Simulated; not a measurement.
# K2F6Co2, r2SCAN: a self-consistent calculation at fixed positions

Program: an electronic-structure code (development build), plane waves with its own PAW datasets. The cell is a slab in vacuum. It was generated, and needn't be a real material.

## Input

Lengths are in Å, energies in eV and positions fractional. Keys for the starting density, mixing and convergence are left out.

```yaml
crystal:
  lattice:
    - [4.089773, 0.0, 0.0]
    - [-0.248338, 4.165835, 0.0]
    - [0.0, 0.0, 23.05290541]
  atoms:
    - { symbol: K, position: [0.976931, 0.005879, 0.37302535], spin: 0.0 }
    - { symbol: K, position: [0.999835, 0.994297, 0.54508957], spin: 0.0 }
    - { symbol: F, position: [0.47794, 0.025328, 0.45681219], spin: 0.0 }
    - { symbol: F, position: [0.516017, 0.028509, 0.63128292], spin: 0.0 }
    - { symbol: F, position: [0.49012, 0.490655, 0.36871708], spin: 0.0 }
    - { symbol: F, position: [0.521164, 0.522426, 0.54402002], spin: 0.0 }
    - { symbol: F, position: [0.971979, 0.511504, 0.45855974], spin: 0.0 }
    - { symbol: F, position: [0.969249, 0.532745, 0.6288624], spin: 0.0 }
    - { symbol: Co, position: [0.484978, 0.544923, 0.4568142], spin: 3.0 }
    - { symbol: Co, position: [0.513751, 0.531941, 0.62314609], spin: -3.0 }
kpoints:
  mp_grid: { grid: [5, 4, 1], shift: [0.0, 0.0, 0.0] }
magnetization:
  spin_polarized: true
scf:
  occupations: { method: fermi_dirac }
hamiltonian:
  pseudopotentials: { kind: paw }
  xc: r2scan
efield:
  axis: 3
  dipole_correction: true
  amplitude: 0.081
basis:
  ecutwfc: 500
```

## Result

- Free energy: -18213.5609 eV per cell, -1821.3561 eV per atom (its zero depends on the PAW datasets)
- Energy extrapolated to zero smearing: -18213.5597 eV per cell
- Valence electrons: 94
- k-points at the start of the run: 11
- Spin: collinear
- Total spin moment of the cell: about 0.0 μB

Electrons near each atom are the smooth valence density's integral over a sphere (radii in Å: K 1.40, F 0.96, Co 1.39). The spheres may overlap, only waves up to 11 Å⁻¹ are summed, and the values aren't ionic charges. The spin moments are the program's own, from other spheres that don't overlap.

| Atom | Electrons | Spin moment, μB |
|---|---|---|
| K 1 | 7.81 | 0.00 |
| K 2 | 7.83 | 0.00 |
| F 3 | 6.75 | 0.06 |
| F 4 | 6.72 | -0.07 |
| F 5 | 6.71 | 0.04 |
| F 6 | 6.80 | -0.02 |
| F 7 | 6.76 | 0.06 |
| F 8 | 6.75 | -0.07 |
| Co 9 | 16.38 | 2.59 |
| Co 10 | 16.59 | -2.46 |

Long-wave Fourier components of the smooth valence density, as its integral over the cell times exp(-iG·r), in electrons:

| h k l | d, Å | Re | Im |
|---|---|---|---|
| 0 0 1 | 23.053 | -77.5 | 6.72 |
| 0 0 2 | 11.527 | 37.9 | -7.52 |
| 0 0 3 | 7.684 | 2.33 | 0.26 |
| 0 0 4 | 5.763 | -22.8 | 12.1 |
| 0 0 5 | 4.611 | 18.1 | -23.2 |
| 0 1 0 | 4.166 | -27.0 | 6.82 |
| 0 1 1 | 4.099 | 20.7 | -11.6 |
| 0 1 -1 | 4.099 | 24.4 | -0.41 |
| 1 0 0 | 4.082 | -27.8 | 3.31 |
| 1 0 1 | 4.020 | 20.7 | -7.87 |
| 1 0 -1 | 4.020 | 25.4 | 3.39 |
| 0 1 2 | 3.918 | -9.24 | 10.3 |
| 0 1 -2 | 3.918 | -14.0 | -2.55 |
| 1 0 2 | 3.848 | -7.97 | 5.93 |

This state isn't known to be the ground state.
